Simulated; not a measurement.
# Lu2S3Rb2, LDA: a self-consistent calculation at fixed positions

Program: an electronic-structure code (development build), plane waves with its own PAW datasets. The cell is a crystal's, with a point defect. It was generated, and needn't be a real material.

## Input

Lengths are in Å, energies in eV and positions fractional. Keys for the starting density, mixing and convergence are left out.

```yaml
crystal:
  lattice:
    - [5.874593, 3.392125, -0.044997]
    - [-2.019024, 3.497479, -0.045403]
    - [0.0308, -2.413872, 7.508623]
  atoms:
    - { symbol: Lu, position: [0.245046, 0.736797, 0.490688] }
    - { symbol: Lu, position: [0.759701, 0.281051, 0.511365] }
    - { symbol: S, position: [0.622746, 0.864159, 0.674968] }
    - { symbol: S, position: [0.398452, 0.179425, 0.323012] }
    - { symbol: S, position: [0.861714, 0.615405, 0.299402] }
    - { symbol: Rb, position: [0.004496, 0.026103, 0.988043] }
    - { symbol: Rb, position: [0.491712, 0.482727, 0.985678] }
kpoints:
  mp_grid: { grid: [3, 5, 3], shift: [0.0, 0.0, 0.5] }
magnetization:
  spin_polarized: false
scf:
  occupations: { method: fermi_dirac }
  lower_state_search: "off"
hamiltonian:
  pseudopotentials: { kind: paw }
  xc: lda
basis:
  ecutwfc: 420
```

## Result

- Free energy: -37945.9331 eV per cell, -5420.8476 eV per atom (its zero depends on the PAW datasets)
- Energy extrapolated to zero smearing: -37945.9070 eV per cell
- Valence electrons: 86
- k-points at the start of the run: 23
- Spin: not polarised

Electrons near each atom are the smooth valence density's integral over a sphere (radii in Å: Lu 1.40, S 1.32, Rb 1.40). The spheres may overlap, only waves up to 11 Å⁻¹ are summed, and the values aren't ionic charges.

| Atom | Electrons |
|---|---|
| Lu 1 | 22.79 |
| Lu 2 | 22.91 |
| S 3 | 5.42 |
| S 4 | 5.39 |
| S 5 | 5.35 |
| Rb 6 | 7.47 |
| Rb 7 | 7.47 |

Long-wave Fourier components of the smooth valence density, as its integral over the cell times exp(-iG·r), in electrons:

| h k l | d, Å | Re | Im |
|---|---|---|---|
| 0 0 1 | 7.476 | -37.4 | -3.51 |
| 1 0 0 | 6.694 | -2.37 | 3.84 |
| 1 0 -1 | 5.446 | 5.01 | 0.69 |
| 1 0 1 | 4.628 | -4.24 | -3.97 |
| 0 1 -1 | 3.921 | 5.01 | -5.51 |
| 0 1 0 | 3.876 | -4.21 | 0.64 |
| 0 0 2 | 3.738 | 40.8 | 3.21 |
| 1 0 -2 | 3.516 | -3.92 | -3.40 |
| 1 1 -1 | 3.442 | -24.2 | -1.70 |
| 1 -1 0 | 3.422 | -26.0 | -4.23 |
| 2 0 0 | 3.347 | -26.2 | 4.15 |
| 1 -1 1 | 3.327 | 36.5 | 2.81 |
| 1 1 0 | 3.290 | 35.5 | -1.92 |
| 2 0 -1 | 3.258 | 36.4 | -1.91 |

This state isn't known to be the ground state.
